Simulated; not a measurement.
# AgCa2N2, PBE: a self-consistent calculation at fixed positions

Program: an electronic-structure code (development build), plane waves with its own PAW datasets. The cell is a known structure type with other elements put in, then strained and with its atoms displaced. It was generated, and needn't be a real material.

## Input

Lengths are in Å, energies in eV and positions fractional. Keys for the starting density, mixing and convergence are left out.

```yaml
crystal:
  lattice:
    - [-0.047354, 3.644137, 0.025602]
    - [3.681906, -0.047354, 0.001951]
    - [1.813829, 1.753172, -6.449249]
  atoms:
    - { symbol: Ag, position: [0.999859, 0.991345, 0.005305] }
    - { symbol: Ca, position: [0.333938, 0.326308, 0.32756] }
    - { symbol: Ca, position: [0.65433, 0.655233, 0.676323] }
    - { symbol: "N", position: [0.144309, 0.144509, 0.706931] }
    - { symbol: "N", position: [0.850294, 0.856664, 0.28933] }
kpoints:
  mp_grid: { grid: [5, 5, 3], shift: [0.0, 0.5, 0.0] }
magnetization:
  spin_polarized: false
scf:
  occupations: { method: fermi_dirac }
  lower_state_search: "off"
hamiltonian:
  pseudopotentials: { kind: paw }
  xc: pbe
basis:
  ecutwfc: 420
```

## Result

- Free energy: -11993.8304 eV per cell, -2398.7661 eV per atom (its zero depends on the PAW datasets)
- Energy extrapolated to zero smearing: -11993.7770 eV per cell
- Valence electrons: 49
- k-points at the start of the run: 38
- Spin: not polarised

Electrons near each atom are the smooth valence density's integral over a sphere (radii in Å: Ag 1.40, Ca 1.40, N 1.02). The spheres may overlap, only waves up to 11 Å⁻¹ are summed, and the values aren't ionic charges.

| Atom | Electrons |
|---|---|
| Ag 1 | 18.71 |
| Ca 2 | 8.53 |
| Ca 3 | 8.51 |
| N 4 | 4.77 |
| N 5 | 4.84 |

Long-wave Fourier components of the smooth valence density, as its integral over the cell times exp(-iG·r), in electrons:

| h k l | d, Å | Re | Im |
|---|---|---|---|
| 0 0 1 | 6.463 | 6.93 | -0.50 |
| 0 1 0 | 3.542 | 12.3 | 0.35 |
| 0 1 1 | 3.539 | 11.9 | 0.03 |
| 1 0 0 | 3.519 | 11.8 | -0.17 |
| 1 0 1 | 3.494 | 12.2 | -0.47 |
| 0 0 2 | 3.231 | -0.18 | -0.87 |
| 1 0 -1 | 2.801 | 16.5 | 0.89 |
| 0 1 -1 | 2.800 | 16.5 | 1.88 |
| 0 1 2 | 2.797 | 16.5 | 0.10 |
| 1 0 2 | 2.763 | 16.4 | -0.88 |
| 1 -1 0 | 2.623 | 27.2 | -0.68 |
| 1 1 1 | 2.557 | 26.5 | 1.18 |
| 1 -1 -1 | 2.439 | 4.81 | -0.18 |
| 1 -1 1 | 2.423 | 4.52 | -0.81 |

This state isn't known to be the ground state.
